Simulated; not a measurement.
# Tl2Cl6, PBE with spin-orbit coupling: a self-consistent calculation at fixed positions

Program: an electronic-structure code (development build), plane waves with its own PAW datasets. The cell is a crystal's, with a point defect. It was generated, and needn't be a real material.

## Input

Lengths are in Å, energies in eV and positions fractional. Keys for the starting density, mixing and convergence are left out.

```yaml
crystal:
  lattice:
    - [-0.13376, 5.203138, 5.123205]
    - [5.036463, 0.089934, 4.899511]
    - [5.134954, 5.077936, -0.008558]
  atoms:
    - { symbol: Tl, position: [0.274521, 0.244309, 0.241709] }
    - { symbol: Tl, position: [0.768834, 0.661508, 0.784439] }
    - { symbol: Cl, position: [0.704482, 0.267115, 0.240707] }
    - { symbol: Cl, position: [0.242292, 0.764942, 0.244952] }
    - { symbol: Cl, position: [0.278486, 0.773485, 0.747606] }
    - { symbol: Cl, position: [0.70467, 0.255499, 0.751322] }
    - { symbol: Cl, position: [0.21391, 0.21929, 0.834984] }
    - { symbol: Cl, position: [0.713027, 0.802617, 0.275272] }
kpoints:
  mp_grid: { grid: [3, 3, 3], shift: [0.5, 0.5, 0.0] }
magnetization:
  noncollinear: true
  spin_orbit: true
scf:
  occupations: { method: gaussian, width: 0.0525 }
hamiltonian:
  pseudopotentials: { kind: paw_fr }
  xc: pbe
basis:
  ecutwfc: 420
```

## Result

- Free energy: -29436.7877 eV per cell, -3679.5985 eV per atom (its zero depends on the PAW datasets)
- Energy extrapolated to zero smearing: -29436.7684 eV per cell
- Valence electrons: 68
- k-points at the start of the run: 14
- Spin: spinor wavefunctions, with every site's spin moment under 0.01 μB

Electrons near each atom are the smooth valence density's integral over a sphere (radii in Å: Tl 1.40, Cl 1.28). The spheres may overlap, only waves up to 11 Å⁻¹ are summed, and the values aren't ionic charges.

| Atom | Electrons |
|---|---|
| Tl 1 | 11.04 |
| Tl 2 | 11.03 |
| Cl 3 | 5.97 |
| Cl 4 | 5.94 |
| Cl 5 | 5.95 |
| Cl 6 | 5.96 |
| Cl 7 | 5.94 |
| Cl 8 | 5.93 |

Long-wave Fourier components of the smooth valence density, as the integral over the cell of the density times exp(-iG·r), in electrons:

| h k l | d, Å | Re | Im |
|---|---|---|---|
| 1 0 0 | 6.061 | -4.53 | -0.32 |
| 0 0 1 | 5.863 | 5.35 | -0.96 |
| 1 1 1 | 5.853 | 5.52 | -0.15 |
| 0 1 0 | 5.712 | -1.58 | -1.86 |
| 0 1 1 | 5.149 | -9.34 | -8.26 |
| 1 0 1 | 5.092 | -8.82 | 2.05 |
| 1 1 0 | 5.008 | -7.88 | -4.39 |
| 1 0 -1 | 3.674 | 9.12 | -4.36 |
| 2 1 1 | 3.649 | 7.03 | -3.52 |
| 1 -1 0 | 3.630 | 5.60 | -7.69 |
| 1 1 2 | 3.611 | 6.88 | -5.48 |
| 1 2 1 | 3.511 | 6.25 | 9.09 |
| 0 1 -1 | 3.498 | 6.19 | 2.56 |
| 1 -1 -1 | 3.151 | -1.33 | 0.30 |

This state isn't known to be the ground state.
